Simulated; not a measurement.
# B2AgZn6Nb2, PBE: a self-consistent calculation at fixed positions

Program: an electronic-structure code (development build), plane waves with its own PAW datasets. The cell is a stack of two films. It was generated, and needn't be a real material.

## Input

Lengths are in Å, energies in eV and positions fractional. Keys for the starting density, mixing and convergence are left out.

```yaml
crystal:
  lattice:
    - [3.523597, -0.010321, -0.07623]
    - [0.009976, -3.431168, 0.026849]
    - [-0.266023, -0.096939, 12.975127]
  atoms:
    - { symbol: B, position: [0.499698, 0.625891, 0.078058] }
    - { symbol: B, position: [0.507849, 0.131902, 0.144474] }
    - { symbol: Ag, position: [0.997958, 0.163679, 0.028008] }
    - { symbol: Zn, position: [0.063193, 0.908274, 0.282756] }
    - { symbol: Zn, position: [0.00948, 0.943213, 0.681053] }
    - { symbol: Zn, position: [0.498303, 0.372786, 0.276693] }
    - { symbol: Zn, position: [0.476654, 0.325428, 0.69428] }
    - { symbol: Zn, position: [0.071014, 0.395704, 0.479302] }
    - { symbol: Zn, position: [0.995333, 0.41583, 0.886145] }
    - { symbol: Nb, position: [0.56425, 0.914347, 0.486019] }
    - { symbol: Nb, position: [0.530987, 0.853343, 0.870702] }
kpoints:
  mp_grid: { grid: [5, 5, 2], shift: [0.0, 0.5, 0.5] }
magnetization:
  spin_polarized: false
scf:
  occupations: { method: fermi_dirac }
  lower_state_search: "off"
hamiltonian:
  pseudopotentials: { kind: paw }
  xc: pbe
basis:
  ecutwfc: 420
```

## Result

- Free energy: -36911.0885 eV per cell, -3355.5535 eV per atom (its zero depends on the PAW datasets)
- Energy extrapolated to zero smearing: -36910.9912 eV per cell
- Valence electrons: 123
- k-points at the start of the run: 25
- Spin: not polarised

Electrons near each atom are the smooth valence density's integral over a sphere (radii in Å: B 1.15, Ag 1.40, Zn 1.40, Nb 1.40). The spheres may overlap, only waves up to 11 Å⁻¹ are summed, and the values aren't ionic charges.

| Atom | Electrons |
|---|---|
| B 1 | 2.58 |
| B 2 | 2.91 |
| Ag 3 | 18.61 |
| Zn 4 | 11.41 |
| Zn 5 | 11.57 |
| Zn 6 | 11.73 |
| Zn 7 | 11.62 |
| Zn 8 | 11.85 |
| Zn 9 | 12.67 |
| Nb 10 | 11.40 |
| Nb 11 | 11.55 |

Long-wave Fourier components of the smooth valence density, as its integral over the cell times exp(-iG·r), in electrons:

| h k l | d, Å | Re | Im |
|---|---|---|---|
| 0 0 1 | 12.965 | 2.63 | 5.90 |
| 0 0 2 | 6.483 | 3.64 | 8.86 |
| 0 0 3 | 4.322 | 9.46 | 6.72 |
| 1 0 0 | 3.521 | 12.3 | -4.30 |
| 1 0 -1 | 3.435 | 14.0 | 3.53 |
| 0 1 0 | 3.431 | 9.03 | -18.3 |
| 1 0 1 | 3.362 | 7.43 | 3.92 |
| 0 1 1 | 3.329 | 0.70 | -7.67 |
| 0 1 -1 | 3.304 | 2.96 | -6.93 |
| 0 0 4 | 3.241 | 19.9 | 4.80 |
| 1 0 -2 | 3.151 | 17.2 | 3.82 |
| 0 1 2 | 3.052 | -6.74 | -15.4 |
| 1 0 2 | 3.041 | 15.3 | 3.62 |
| 0 1 -2 | 3.013 | 7.06 | 2.43 |

This state isn't known to be the ground state.
